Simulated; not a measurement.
# S4GaInCd, PBE with spin-orbit coupling: a self-consistent calculation at fixed positions

Program: an electronic-structure code (development build), plane waves with its own PAW datasets. The cell is strained, with displaced atoms. It was generated, and needn't be a real material.

## Input

Lengths are in Å, energies in eV and positions fractional. Keys for the starting density, mixing and convergence are left out.

```yaml
crystal:
  lattice:
    - [4.030435, -0.006364, -0.013642]
    - [-2.020728, 3.483652, 0.003363]
    - [-0.044342, -0.012979, 13.04495]
  atoms:
    - { symbol: S, position: [0.992453, 0.014279, 0.345465] }
    - { symbol: S, position: [0.353294, 0.683189, 0.10101] }
    - { symbol: Ga, position: [0.315639, 0.65808, 0.283676] }
    - { symbol: In, position: [0.312584, 0.663324, 0.809977] }
    - { symbol: Cd, position: [0.006923, 0.99328, 0.541514] }
    - { symbol: S, position: [0.689688, 0.336592, 0.917165] }
    - { symbol: S, position: [0.305573, 0.665814, 0.615324] }
kpoints:
  mp_grid: { grid: [5, 5, 2], shift: [0.0, 0.0, 0.5] }
magnetization:
  noncollinear: true
  spin_orbit: true
scf:
  occupations: { method: methfessel_paxton, width: 0.2393 }
hamiltonian:
  pseudopotentials: { kind: paw_fr }
  xc: pbe
basis:
  ecutwfc: 420
```

## Result

- Free energy: -21249.7050 eV per cell, -3035.6721 eV per atom (its zero depends on the PAW datasets)
- Energy extrapolated to zero smearing: -21249.7004 eV per cell
- Valence electrons: 70
- k-points at the start of the run: 25
- Spin: spinor wavefunctions, with every site's spin moment under 0.01 μB

Electrons near each atom are the smooth valence density's integral over a sphere (radii in Å: S 1.32, Ga 1.40, In 1.40, Cd 1.40). The spheres may overlap, only waves up to 11 Å⁻¹ are summed, and the values aren't ionic charges.

| Atom | Electrons |
|---|---|
| S 1 | 5.33 |
| S 2 | 4.99 |
| Ga 3 | 11.91 |
| In 4 | 11.33 |
| Cd 5 | 18.81 |
| S 6 | 5.06 |
| S 7 | 5.41 |

Long-wave Fourier components of the smooth valence density, as its integral over the cell times exp(-iG·r), in electrons:

| h k l | d, Å | Re | Im |
|---|---|---|---|
| 0 0 1 | 13.045 | -14.7 | 2.74 |
| 0 0 2 | 6.522 | -0.31 | 2.48 |
| 0 0 3 | 4.348 | -9.17 | 18.3 |
| 1 -1 0 | 3.493 | 1.96 | 16.9 |
| 1 0 0 | 3.483 | 6.58 | -19.8 |
| 0 1 0 | 3.481 | 3.64 | 18.6 |
| 1 -1 -1 | 3.378 | -21.2 | -0.40 |
| 1 0 -1 | 3.371 | -15.5 | 0.62 |
| 1 -1 1 | 3.370 | -14.0 | 0.19 |
| 0 1 -1 | 3.365 | -19.4 | -2.74 |
| 0 1 1 | 3.361 | -15.2 | -0.50 |
| 1 0 1 | 3.360 | -19.8 | 4.06 |
| 0 0 4 | 3.261 | 4.50 | -29.1 |
| 1 -1 -2 | 3.085 | 19.5 | -4.92 |

A later search on this cell and these settings reached a state 2.3 meV per atom lower, so the state above isn't the ground state.
